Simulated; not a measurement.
# S8PdCr5, PBE: a self-consistent calculation at fixed positions

Program: an electronic-structure code (development build), plane waves with its own PAW datasets. The cell is a known structure type with other elements put in, then strained and with its atoms displaced. It was generated, and needn't be a real material.

## Input

Lengths are in Å, energies in eV and positions fractional. Keys for the starting density, mixing and convergence are left out.

```yaml
crystal:
  lattice:
    - [0.001759, 3.384251, -0.029478]
    - [8.677077, -1.687581, 0.04364]
    - [2.11559, 0.072591, -8.301665]
  atoms:
    - { symbol: S, position: [0.232263, 0.471192, 0.849588] }
    - { symbol: S, position: [0.739028, 0.524792, 0.153182] }
    - { symbol: Pd, position: [0.522528, 0.997196, 0.500123] }
    - { symbol: S, position: [0.154476, 0.336843, 0.510767] }
    - { symbol: S, position: [0.825406, 0.662546, 0.488035] }
    - { symbol: S, position: [0.088288, 0.175416, 0.174459] }
    - { symbol: S, position: [0.922282, 0.830911, 0.825891] }
    - { symbol: S, position: [0.561671, 0.149662, 0.839232] }
    - { symbol: S, position: [0.420328, 0.846217, 0.153669] }
    - { symbol: Cr, position: [0.317397, 0.594003, 0.337821] }
    - { symbol: Cr, position: [0.719676, 0.410829, 0.664314] }
    - { symbol: Cr, position: [0.357112, 0.687974, 0.985707] }
    - { symbol: Cr, position: [0.648317, 0.311704, 0.015911] }
    - { symbol: Cr, position: [0.012718, 0.004183, 0.001132] }
kpoints:
  mp_grid: { grid: [5, 2, 2], shift: [0.5, 0.0, 0.0] }
magnetization:
  spin_polarized: false
scf:
  occupations: { method: fermi_dirac }
  lower_state_search: "off"
hamiltonian:
  pseudopotentials: { kind: paw }
  xc: pbe
basis:
  ecutwfc: 420
```

## Result

- Free energy: -31081.9606 eV per cell, -2220.1400 eV per atom (its zero depends on the PAW datasets)
- Energy extrapolated to zero smearing: -31081.6114 eV per cell
- Valence electrons: 136
- k-points at the start of the run: 12
- Spin: not polarised

Electrons near each atom are the smooth valence density's integral over a sphere (radii in Å: S 1.32, Pd 1.40, Cr 1.40). The spheres may overlap, only waves up to 11 Å⁻¹ are summed, and the values aren't ionic charges.

| Atom | Electrons |
|---|---|
| S 1 | 5.48 |
| S 2 | 5.47 |
| Pd 3 | 16.82 |
| S 4 | 5.37 |
| S 5 | 5.41 |
| S 6 | 5.39 |
| S 7 | 5.35 |
| S 8 | 5.49 |
| S 9 | 5.54 |
| Cr 10 | 13.66 |
| Cr 11 | 13.62 |
| Cr 12 | 13.71 |
| Cr 13 | 13.71 |
| Cr 14 | 13.70 |

Long-wave Fourier components of the smooth valence density, as its integral over the cell times exp(-iG·r), in electrons:

| h k l | d, Å | Re | Im |
|---|---|---|---|
| 0 1 0 | 8.416 | -6.85 | 0.11 |
| 0 0 1 | 8.308 | 15.0 | -0.09 |
| 0 1 1 | 6.799 | 13.2 | -0.66 |
| 0 1 -1 | 5.302 | -7.52 | -0.84 |
| 0 2 0 | 4.208 | 15.3 | -0.11 |
| 0 2 1 | 4.188 | -37.3 | 0.31 |
| 0 0 2 | 4.154 | 34.4 | -0.29 |
| 0 1 2 | 4.148 | 6.16 | 0.27 |
| 0 2 -1 | 3.432 | -1.64 | -1.28 |
| 0 1 -2 | 3.410 | 31.7 | 0.23 |
| 0 2 2 | 3.399 | 21.9 | -0.22 |
| 1 -1 0 | 3.320 | -14.1 | 2.13 |
| 1 0 0 | 3.315 | -17.6 | 1.61 |
| 1 0 1 | 3.151 | -4.21 | -0.91 |

This state isn't known to be the ground state.
